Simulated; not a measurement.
# ReTi, a composed functional: a self-consistent calculation at fixed positions

Program: an electronic-structure code (development build), plane waves with its own PAW datasets. The cell is strained, with displaced atoms. It was generated, and needn't be a real material.

## Input

Lengths are in Å, energies in eV and positions fractional. Keys for the starting density, mixing and convergence are left out.

```yaml
crystal:
  lattice:
    - [3.031918, 0.028828, -0.03142]
    - [0.028828, 3.303527, -0.115221]
    - [-0.03142, -0.115221, 3.150912]
  atoms:
    - { symbol: Re, position: [0.995884, 0.011832, 0.144274], spin: 2.0 }
    - { symbol: Ti, position: [0.513511, 0.549831, 0.460018], spin: -1.0 }
kpoints:
  mp_grid: { grid: [6, 6, 6], shift: [0, 0, 0] }
magnetization:
  spin_polarized: true
scf:
  occupations: { method: methfessel_paxton, width: 0.1039 }
hamiltonian:
  pseudopotentials: { kind: paw }
  xc:
    exchange: pbe
    correlation: pbe
    exx: [{ coeff: 0.342, omega: 0.59 }, { coeff: 0.052 }]
basis:
  ecutwfc: 420
```

## Result

- Free energy: -13367.8543 eV per cell, -6683.9272 eV per atom (its zero depends on the PAW datasets)
- Energy extrapolated to zero smearing: -13367.8548 eV per cell
- Valence electrons: 27
- k-points at the start of the run: 112
- Spin: collinear
- Total spin moment of the cell: about -0.1 μB

Electrons near each atom are the smooth valence density's integral over a sphere (radii in Å: Re 1.40, Ti 1.40). The spheres may overlap, only waves up to 11 Å⁻¹ are summed, and the values aren't ionic charges. The spin moments are the program's own, from other spheres that don't overlap.

| Atom | Electrons | Spin moment, μB |
|---|---|---|
| Re 1 | 13.92 | -0.04 |
| Ti 2 | 11.49 | 0.01 |

Long-wave Fourier components of the smooth valence density, as its integral over the cell times exp(-iG·r), in electrons:

| h k l | d, Å | Re | Im |
|---|---|---|---|
| 0 1 0 | 3.297 | 1.64 | 1.76 |
| 0 0 1 | 3.144 | -2.06 | -8.80 |
| 1 0 0 | 3.031 | 1.06 | 0.85 |
| 0 1 -1 | 2.361 | 8.90 | 1.33 |
| 1 1 0 | 2.251 | 10.5 | -2.38 |
| 1 -1 0 | 2.212 | 10.5 | 1.74 |
| 1 0 -1 | 2.204 | 8.24 | 2.54 |
| 0 1 1 | 2.199 | 8.34 | -4.77 |
| 1 0 1 | 2.162 | 8.47 | -3.14 |
| 1 1 -1 | 1.887 | -0.89 | 5.68 |
| 1 -1 1 | 1.839 | -1.13 | -4.67 |
| 1 -1 -1 | 1.782 | -2.15 | 3.06 |
| 1 1 1 | 1.778 | -1.97 | -2.28 |
| 0 2 0 | 1.648 | 5.65 | -2.47 |

This state isn't known to be the ground state.
